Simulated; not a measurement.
# Ga2F6, a composed functional: a self-consistent calculation at fixed positions

Program: an electronic-structure code (development build), plane waves with its own PAW datasets. The cell is strained, with displaced atoms. It was generated, and needn't be a real material.

## Input

Lengths are in Å, energies in eV and positions fractional. Keys for the starting density, mixing and convergence are left out.

```yaml
crystal:
  lattice:
    - [4.959855, -0.002775, -0.018857]
    - [-2.482331, 4.30955, -0.001506]
    - [-2.497019, 1.426534, 4.324207]
  atoms:
    - { symbol: Ga, position: [0.000723, 0.033338, 0.982235] }
    - { symbol: Ga, position: [0.528241, 0.497835, 0.481124] }
    - { symbol: F, position: [0.164345, 0.6408, 0.23192] }
    - { symbol: F, position: [0.376735, 0.234818, 0.269489] }
    - { symbol: F, position: [0.769715, 0.890956, 0.25642] }
    - { symbol: F, position: [0.84925, 0.367162, 0.761394] }
    - { symbol: F, position: [0.647575, 0.75438, 0.757728] }
    - { symbol: F, position: [0.25504, 0.152666, 0.750815] }
kpoints:
  mp_grid: { grid: [5, 5, 4], shift: [0.0, 0.5, 0.0] }
magnetization:
  spin_polarized: false
scf:
  occupations: { method: fermi_dirac, width: 0.0681 }
  lower_state_search: "off"
hamiltonian:
  pseudopotentials: { kind: paw }
  xc:
    exchange: { pbe: { weight: 1.0, kappa: 1.014, mu: 0.1478 } }
    correlation: pbe
basis:
  ecutwfc: 420
```

## Result

- Free energy: -12315.4975 eV per cell, -1539.4372 eV per atom (its zero depends on the PAW datasets)
- Energy extrapolated to zero smearing: -12315.4975 eV per cell
- Valence electrons: 68
- k-points at the start of the run: 51
- Spin: not polarised

Electrons near each atom are the smooth valence density's integral over a sphere (radii in Å: Ga 1.40, F 0.96). The spheres may overlap, only waves up to 11 Å⁻¹ are summed, and the values aren't ionic charges.

| Atom | Electrons |
|---|---|
| Ga 1 | 13.34 |
| Ga 2 | 13.79 |
| F 3 | 6.74 |
| F 4 | 6.81 |
| F 5 | 6.76 |
| F 6 | 6.86 |
| F 7 | 6.74 |
| F 8 | 6.76 |

Long-wave Fourier components of the smooth valence density, as its integral over the cell times exp(-iG·r), in electrons:

| h k l | d, Å | Re | Im |
|---|---|---|---|
| 0 0 1 | 4.318 | 0.49 | 0.00 |
| 0 1 0 | 4.094 | 0.82 | -3.09 |
| 1 -1 -1 | 4.087 | -2.07 | 3.13 |
| 1 0 0 | 4.067 | -0.64 | 1.98 |
| 1 0 -1 | 3.595 | 26.6 | -3.81 |
| 0 1 1 | 3.579 | 23.9 | -0.38 |
| 1 -1 0 | 3.576 | 24.5 | -0.03 |
| 0 1 -1 | 2.595 | 10.4 | -1.09 |
| 1 -1 -2 | 2.592 | 10.3 | -5.45 |
| 1 0 1 | 2.575 | 11.3 | 0.78 |
| 1 -2 -1 | 2.487 | 3.87 | 0.53 |
| 1 1 0 | 2.484 | 4.21 | -1.43 |
| 2 -1 -1 | 2.480 | -0.46 | -2.46 |
| 1 0 -2 | 2.228 | 2.23 | 2.14 |

This state isn't known to be the ground state.
